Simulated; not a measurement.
# Ge2Nb2O8Si, PBE: a self-consistent calculation at fixed positions

Program: an electronic-structure code (development build), plane waves with its own PAW datasets. The cell is a crystal's, with a point defect. It was generated, and needn't be a real material.

## Input

Lengths are in Å, energies in eV and positions fractional. Keys for the starting density, mixing and convergence are left out.

```yaml
crystal:
  lattice:
    - [5.21611, -0.04273, 0.008498]
    - [-0.047938, 5.799671, -0.032478]
    - [-0.08871, -0.026417, 4.860056]
  atoms:
    - { symbol: Ge, position: [0.242061, 0.334586, 0.51018] }
    - { symbol: Ge, position: [0.754949, 0.681981, 0.505809] }
    - { symbol: Nb, position: [0.245753, 0.82813, 0.005654] }
    - { symbol: Nb, position: [0.75227, 0.217919, 0.983467] }
    - { symbol: O, position: [0.89767, 0.384544, 0.263993] }
    - { symbol: O, position: [0.592179, 0.393096, 0.748041] }
    - { symbol: O, position: [0.103551, 0.597952, 0.729555] }
    - { symbol: O, position: [0.393973, 0.584583, 0.268949] }
    - { symbol: O, position: [0.445185, 0.121004, 0.219976] }
    - { symbol: O, position: [0.053675, 0.099443, 0.792094] }
    - { symbol: O, position: [0.559412, 0.903516, 0.766043] }
    - { symbol: O, position: [0.93614, 0.889476, 0.237846] }
    - { symbol: Si, position: [0.223904, 0.308466, 0.021562] }
kpoints:
  mp_grid: { grid: [4, 3, 4], shift: [0.5, 0.0, 0.0] }
magnetization:
  spin_polarized: false
scf:
  occupations: { method: fermi_dirac, width: 0.0315 }
  lower_state_search: "off"
hamiltonian:
  pseudopotentials: { kind: paw }
  xc: pbe
basis:
  ecutwfc: 420
```

## Result

- Free energy: -22867.2761 eV per cell, -1759.0212 eV per atom (its zero depends on the PAW datasets)
- Energy extrapolated to zero smearing: -22867.2707 eV per cell
- Valence electrons: 106
- k-points at the start of the run: 24
- Spin: not polarised

Electrons near each atom are the smooth valence density's integral over a sphere (radii in Å: Ge 1.40, Nb 1.40, O 0.95, Si 1.40). The spheres may overlap, only waves up to 11 Å⁻¹ are summed, and the values aren't ionic charges.

| Atom | Electrons |
|---|---|
| Ge 1 | 13.39 |
| Ge 2 | 12.92 |
| Nb 3 | 11.69 |
| Nb 4 | 12.65 |
| O 5 | 5.81 |
| O 6 | 5.83 |
| O 7 | 5.71 |
| O 8 | 5.69 |
| O 9 | 5.77 |
| O 10 | 5.83 |
| O 11 | 5.66 |
| O 12 | 5.68 |
| Si 13 | 4.44 |

Long-wave Fourier components of the smooth valence density, as its integral over the cell times exp(-iG·r), in electrons:

| h k l | d, Å | Re | Im |
|---|---|---|---|
| 0 1 0 | 5.799 | -5.66 | -4.39 |
| 1 0 0 | 5.215 | 1.58 | -2.40 |
| 0 0 1 | 4.860 | -0.31 | 1.43 |
| 1 -1 0 | 3.910 | 2.70 | -0.09 |
| 1 1 0 | 3.846 | -2.41 | 1.27 |
| 0 1 -1 | 3.745 | 18.1 | -4.26 |
| 0 1 1 | 3.704 | 18.7 | -3.69 |
| 1 0 -1 | 3.586 | 0.39 | -0.92 |
| 1 0 1 | 3.526 | -1.09 | -1.82 |
| 1 -1 -1 | 3.054 | -24.8 | -2.26 |
| 1 1 -1 | 3.045 | 26.9 | -2.27 |
| 1 -1 1 | 3.039 | -28.6 | -3.66 |
| 1 1 1 | 2.987 | 29.5 | -3.50 |
| 0 2 0 | 2.899 | -12.0 | 5.18 |

This state isn't known to be the ground state.
